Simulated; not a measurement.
# Ba2F2Zn2As2, PBEsol: a self-consistent calculation at fixed positions

Program: an electronic-structure code (development build), plane waves with its own PAW datasets. The cell is a known structure type with other elements put in, then strained and with its atoms displaced. It was generated, and needn't be a real material.

## Input

Lengths are in Å, energies in eV and positions fractional. Keys for the starting density, mixing and convergence are left out.

```yaml
crystal:
  lattice:
    - [4.300141, 0.12639, 0.00809]
    - [0.12639, 4.339198, -0.011323]
    - [0.017825, -0.024948, 9.574315]
  atoms:
    - { symbol: Ba, position: [0.759896, 0.752844, 0.340339] }
    - { symbol: Ba, position: [0.25808, 0.244613, 0.646237] }
    - { symbol: F, position: [0.223896, 0.772039, 0.512774] }
    - { symbol: F, position: [0.724229, 0.230411, 0.504921] }
    - { symbol: Zn, position: [0.269147, 0.744876, 0.00148] }
    - { symbol: Zn, position: [0.748759, 0.257401, 0.006205] }
    - { symbol: As, position: [0.272479, 0.241169, 0.168017] }
    - { symbol: As, position: [0.770058, 0.77553, 0.831605] }
kpoints:
  mp_grid: { grid: [4, 4, 2], shift: [0.5, 0.5, 0.5] }
magnetization:
  spin_polarized: false
scf:
  occupations: { method: gaussian, width: 0.1298 }
  lower_state_search: "off"
hamiltonian:
  pseudopotentials: { kind: paw }
  xc: pbesol
total_charge: -2
basis:
  ecutwfc: 420
```

## Result

- Free energy: -29502.4302 eV per cell, -3687.8038 eV per atom (its zero depends on the PAW datasets)
- Energy extrapolated to zero smearing: -29502.3991 eV per cell
- Valence electrons: 90
- k-points at the start of the run: 16
- Spin: not polarised

Electrons near each atom are the smooth valence density's integral over a sphere (radii in Å: Ba 1.40, F 0.96, Zn 1.40, As 1.40). The spheres may overlap, only waves up to 11 Å⁻¹ are summed, and the values aren't ionic charges.

| Atom | Electrons |
|---|---|
| Ba 1 | 7.49 |
| Ba 2 | 7.52 |
| F 3 | 6.73 |
| F 4 | 6.73 |
| Zn 5 | 11.30 |
| Zn 6 | 11.31 |
| As 7 | 14.18 |
| As 8 | 14.14 |

Long-wave Fourier components of the smooth valence density, as its integral over the cell times exp(-iG·r), in electrons:

| h k l | d, Å | Re | Im |
|---|---|---|---|
| 0 0 1 | 9.574 | 13.4 | -0.21 |
| 0 0 2 | 4.787 | 15.6 | -2.78 |
| 0 1 0 | 4.334 | 3.80 | -0.15 |
| 1 0 0 | 4.295 | -1.36 | 0.07 |
| 0 1 -1 | 3.956 | 11.3 | -0.93 |
| 0 1 1 | 3.940 | -13.9 | 1.57 |
| 1 0 1 | 3.924 | -12.8 | 2.73 |
| 1 0 -1 | 3.913 | 10.1 | -1.92 |
| 0 1 -2 | 3.221 | 24.7 | -1.38 |
| 0 1 2 | 3.204 | -25.5 | 0.11 |
| 1 0 2 | 3.203 | -26.1 | 2.18 |
| 0 0 3 | 3.191 | -7.33 | 1.49 |
| 1 0 -2 | 3.190 | 23.8 | -3.27 |
| 1 1 0 | 3.144 | 0.57 | 4.82 |

This state isn't known to be the ground state.
